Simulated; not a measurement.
# Gd4Si4, PBE: a self-consistent calculation at fixed positions

Program: an electronic-structure code (development build), plane waves with its own PAW datasets. The cell matches entry 9007791 of the Crystallography Open Database, at 1.044 times its volume per atom.

## Input

Lengths are in Å, energies in eV and positions fractional. Keys for the starting density, mixing and convergence are left out.

```yaml
crystal:
  lattice:
    - [8.08802557, 0.0, 0.0]
    - [0.0, 3.91365893, 0.0]
    - [0.0, 0.0, 5.83599788]
  atoms:
    - { symbol: Gd, position: [0.1791, 0.25, 0.3857] }
    - { symbol: Gd, position: [0.3209, 0.75, 0.8857] }
    - { symbol: Gd, position: [0.6791, 0.25, 0.1143] }
    - { symbol: Gd, position: [0.8209, 0.75, 0.6143] }
    - { symbol: Si, position: [0.5371, 0.25, 0.6269] }
    - { symbol: Si, position: [0.9629, 0.75, 0.1269] }
    - { symbol: Si, position: [0.0371, 0.25, 0.8731] }
    - { symbol: Si, position: [0.4629, 0.75, 0.3731] }
kpoints:
  mp_grid: { grid: [3, 5, 3], shift: [0.0, 0.0, 0.0] }
magnetization:
  spin_polarized: true
scf:
  occupations: { method: fermi_dirac, width: 0.0246 }
hamiltonian:
  pseudopotentials: { kind: paw }
  xc: pbe
basis:
  ecutwfc: 420
```

## Result

- Free energy: -39878.5508 eV per cell, -4984.8188 eV per atom (its zero depends on the PAW datasets)
- Energy extrapolated to zero smearing: -39878.5465 eV per cell
- Valence electrons: 88
- k-points at the start of the run: 12
- Spin: collinear
- Total spin moment of the cell: about 29.0 μB

Electrons near each atom are the smooth valence density's integral over a sphere (radii in Å: Gd 1.40, Si 1.40). The spheres may overlap, only waves up to 11 Å⁻¹ are summed, and the values aren't ionic charges. The spin moments are the program's own, from other spheres that don't overlap.

| Atom | Electrons | Spin moment, μB |
|---|---|---|
| Gd 1 | 15.73 | 7.04 |
| Gd 2 | 15.73 | 7.04 |
| Gd 3 | 15.73 | 7.04 |
| Gd 4 | 15.73 | 7.04 |
| Si 5 | 3.37 | -0.04 |
| Si 6 | 3.37 | -0.04 |
| Si 7 | 3.37 | -0.04 |
| Si 8 | 3.37 | -0.04 |

Long-wave Fourier components of the smooth valence density, as its integral over the cell times exp(-iG·r), in electrons:

| h k l | d, Å | Re | Im |
|---|---|---|---|
| 1 0 1 | 4.733 | -11.5 | 0.00 |
| 1 0 -1 | 4.733 | -11.5 | 0.00 |
| 2 0 0 | 4.044 | -25.2 | 0.00 |
| 2 0 1 | 3.324 | -21.3 | 0.00 |
| 2 0 -1 | 3.324 | 21.3 | 0.00 |
| 0 1 1 | 3.250 | -25.2 | 0.00 |
| 0 1 -1 | 3.250 | 25.2 | 0.00 |
| 1 1 1 | 3.016 | 27.6 | 0.00 |
| 1 1 -1 | 3.016 | 27.6 | 0.00 |
| 1 -1 1 | 3.016 | -27.6 | 0.00 |
| 1 -1 -1 | 3.016 | -27.6 | 0.00 |
| 0 0 2 | 2.918 | 5.08 | 0.00 |
| 2 1 0 | 2.812 | -32.0 | 0.00 |
| 2 -1 0 | 2.812 | 32.0 | 0.00 |

This state isn't known to be the ground state.
